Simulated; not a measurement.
# CdBa2, PBE: a self-consistent calculation at fixed positions

Program: an electronic-structure code (development build), plane waves with its own PAW datasets. The cell is strained, with displaced atoms. It was generated, and needn't be a real material.

## Input

Lengths are in Å, energies in eV and positions fractional. Keys for the starting density, mixing and convergence are left out.

```yaml
crystal:
  lattice:
    - [-0.027029, 4.380796, 0.018905]
    - [4.491567, -0.027029, 0.030429]
    - [2.178135, 2.143251, -7.75582]
  atoms:
    - { symbol: Cd, position: [0.015903, 0.985097, 0.997069] }
    - { symbol: Ba, position: [0.394919, 0.389263, 0.238294] }
    - { symbol: Ba, position: [0.647684, 0.612402, 0.754215] }
kpoints:
  mp_grid: { grid: [4, 4, 3], shift: [0.5, 0.0, 0.0] }
magnetization:
  spin_polarized: false
scf:
  occupations: { method: fermi_dirac }
  lower_state_search: "off"
hamiltonian:
  pseudopotentials: { kind: paw }
  xc: pbe
basis:
  ecutwfc: 420
```

## Result

- Free energy: -20154.2039 eV per cell, -6718.0680 eV per atom (its zero depends on the PAW datasets)
- Energy extrapolated to zero smearing: -20154.1439 eV per cell
- Valence electrons: 40
- k-points at the start of the run: 24
- Spin: not polarised

Electrons near each atom are the smooth valence density's integral over a sphere (radii in Å: Cd 1.40, Ba 1.40). The spheres may overlap, only waves up to 11 Å⁻¹ are summed, and the values aren't ionic charges.

| Atom | Electrons |
|---|---|
| Cd 1 | 18.70 |
| Ba 2 | 7.34 |
| Ba 3 | 7.34 |

Long-wave Fourier components of the smooth valence density, as its integral over the cell times exp(-iG·r), in electrons:

| h k l | d, Å | Re | Im |
|---|---|---|---|
| 0 0 1 | 7.780 | 19.6 | 0.36 |
| 0 1 0 | 4.331 | 7.76 | 1.57 |
| 0 1 1 | 4.299 | 8.63 | 1.68 |
| 1 0 0 | 4.226 | 8.54 | -0.59 |
| 1 0 1 | 4.207 | 8.05 | -0.42 |
| 0 0 2 | 3.890 | 5.76 | 0.11 |
| 0 1 -1 | 3.418 | 19.6 | 0.96 |
| 0 1 2 | 3.372 | 20.0 | 2.13 |
| 1 0 -1 | 3.361 | 19.7 | -2.56 |
| 1 0 2 | 3.332 | 19.3 | -1.33 |
| 1 -1 0 | 3.155 | 21.0 | -3.62 |
| 1 1 1 | 3.117 | 21.0 | -0.67 |
| 1 -1 1 | 2.927 | 13.8 | -2.38 |
| 1 -1 -1 | 2.920 | 12.5 | -2.71 |

This state isn't known to be the ground state.
